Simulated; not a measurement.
# PY, a composed functional: a self-consistent calculation at fixed positions

Program: an electronic-structure code (development build), plane waves with its own PAW datasets. The cell is a known structure type with other elements put in, at an estimated volume, with no exact symmetry. It was generated, and needn't be a real material.

## Input

Lengths are in Å, energies in eV and positions fractional. Keys for the starting density, mixing and convergence are left out.

```yaml
crystal:
  lattice:
    - [-0.00615098, 2.83403004, 2.84721554]
    - [2.83120373, -0.00078029, 2.84184485]
    - [2.83645033, 2.83390595, -0.00602689]
  atoms:
    - { symbol: P, position: [0.939069, 0.021399, 0.91146] }
    - { symbol: "Y", position: [0.492394, 0.443054, 0.526688] }
kpoints:
  mp_grid: { grid: [6, 6, 6], shift: [0.0, 0.0, 0.0] }
magnetization:
  spin_polarized: false
scf:
  occupations: { method: cold, width: 0.0113 }
  lower_state_search: "off"
hamiltonian:
  pseudopotentials: { kind: paw }
  xc: { exchange: slater, correlation: pbe }
basis:
  ecutwfc: 420
```

## Result

- Free energy: -4414.9690 eV per cell, -2207.4845 eV per atom (its zero depends on the PAW datasets)
- Energy extrapolated to zero smearing: -4414.9690 eV per cell
- Valence electrons: 16
- k-points at the start of the run: 112
- Spin: not polarised

Electrons near each atom are the smooth valence density's integral over a sphere (radii in Å: P 1.39, Y 1.40). The spheres may overlap, only waves up to 11 Å⁻¹ are summed, and the values aren't ionic charges.

| Atom | Electrons |
|---|---|
| P 1 | 4.64 |
| Y 2 | 9.02 |

Long-wave Fourier components of the smooth valence density, as its integral over the cell times exp(-iG·r), in electrons:

| h k l | d, Å | Re | Im |
|---|---|---|---|
| 1 0 0 | 3.283 | -3.75 | 0.55 |
| 0 0 1 | 3.283 | -3.86 | 2.16 |
| 0 1 0 | 3.275 | -3.25 | -2.34 |
| 1 1 1 | 3.274 | -4.12 | 0.23 |
| 1 1 0 | 2.848 | 6.09 | 2.33 |
| 0 1 1 | 2.837 | 6.25 | 1.59 |
| 1 0 1 | 2.834 | 5.63 | 0.71 |
| 1 0 -1 | 2.014 | 3.15 | 0.56 |
| 0 1 -1 | 2.009 | 2.67 | 1.20 |
| 2 1 1 | 2.009 | 2.79 | 1.08 |
| 1 2 1 | 2.006 | 2.62 | 1.80 |
| 1 -1 0 | 2.005 | 2.90 | -0.69 |
| 1 1 2 | 2.005 | 2.85 | 0.50 |
| 1 1 -1 | 1.718 | -1.73 | -1.12 |

This state isn't known to be the ground state.
